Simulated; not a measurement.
# Ir6P6Na3, r2SCAN: a self-consistent calculation at fixed positions

Program: an electronic-structure code (development build), plane waves with its own PAW datasets. The cell is a known structure type with other elements put in, at an estimated volume. It was generated, and needn't be a real material.

## Input

Lengths are in Å, energies in eV and positions fractional. Keys for the starting density, mixing and convergence are left out.

```yaml
crystal:
  lattice:
    - [6.430915, 0.0, 0.0]
    - [-3.215458, 5.569338, 0.0]
    - [0.0, 0.0, 6.840509]
  atoms:
    - { symbol: Ir, position: [0.135, 0.0, 0.1667] }
    - { symbol: Ir, position: [0.0, 0.135, 0.83337] }
    - { symbol: Ir, position: [0.865, 0.865, 0.50003] }
    - { symbol: Ir, position: [0.5198, 0.0, 0.6667] }
    - { symbol: Ir, position: [0.0, 0.5198, 0.33337] }
    - { symbol: Ir, position: [0.4802, 0.4802, 3.0e-05] }
    - { symbol: P, position: [0.2279, 0.8875, 0.4581] }
    - { symbol: P, position: [0.1125, 0.3404, 0.12477] }
    - { symbol: P, position: [0.6596, 0.7721, 0.79143] }
    - { symbol: P, position: [0.8875, 0.2279, 0.5419] }
    - { symbol: P, position: [0.3404, 0.1125, 0.87523] }
    - { symbol: P, position: [0.7721, 0.6596, 0.20857] }
    - { symbol: Na, position: [0.6034, 0.0, 0.1667] }
    - { symbol: Na, position: [0.0, 0.6034, 0.83337] }
    - { symbol: Na, position: [0.3966, 0.3966, 0.50003] }
kpoints:
  mp_grid: { grid: [3, 3, 3], shift: [0.0, 0.0, 0.0] }
magnetization:
  spin_polarized: false
scf:
  occupations: { method: fermi_dirac, width: 0.1309 }
  lower_state_search: "off"
hamiltonian:
  pseudopotentials: { kind: paw }
  xc: r2scan
basis:
  ecutwfc: 500
```

## Result

- Free energy: -80722.4105 eV per cell, -5381.4940 eV per atom (its zero depends on the PAW datasets)
- Energy extrapolated to zero smearing: -80722.2925 eV per cell
- Valence electrons: 159
- k-points at the start of the run: 8
- Spin: not polarised

Electrons near each atom are the smooth valence density's integral over a sphere (radii in Å: Ir 1.40, P 1.39, Na 1.40). The spheres may overlap, only waves up to 11 Å⁻¹ are summed, and the values aren't ionic charges.

| Atom | Electrons |
|---|---|
| Ir 1 | 16.53 |
| Ir 2 | 16.53 |
| Ir 3 | 16.53 |
| Ir 4 | 16.68 |
| Ir 5 | 16.68 |
| Ir 6 | 16.68 |
| P 7 | 5.62 |
| P 8 | 5.62 |
| P 9 | 5.62 |
| P 10 | 5.62 |
| P 11 | 5.62 |
| P 12 | 5.62 |
| Na 13 | 8.34 |
| Na 14 | 8.34 |
| Na 15 | 8.34 |

Long-wave Fourier components of the smooth valence density, as its integral over the cell times exp(-iG·r), in electrons:

| h k l | d, Å | Re | Im |
|---|---|---|---|
| 0 1 0 | 5.569 | 17.2 | 0.00 |
| 1 -1 0 | 5.569 | 17.2 | 0.00 |
| 1 0 0 | 5.569 | 17.2 | 0.00 |
| 0 1 1 | 4.319 | -0.11 | 0.18 |
| 0 1 -1 | 4.319 | -12.7 | -22.0 |
| 1 -1 1 | 4.319 | 0.21 | 0.00 |
| 1 -1 -1 | 4.319 | 25.4 | 0.00 |
| 1 0 1 | 4.319 | -12.7 | -22.0 |
| 1 0 -1 | 4.319 | -0.10 | 0.18 |
| 1 -2 0 | 3.216 | -11.4 | 9.04 |
| 1 1 0 | 3.216 | -11.4 | 9.04 |
| 2 -1 0 | 3.216 | -11.4 | -9.04 |
| 0 1 2 | 2.914 | -15.2 | -26.4 |
| 0 1 -2 | 2.914 | -15.4 | 26.6 |

This state isn't known to be the ground state.
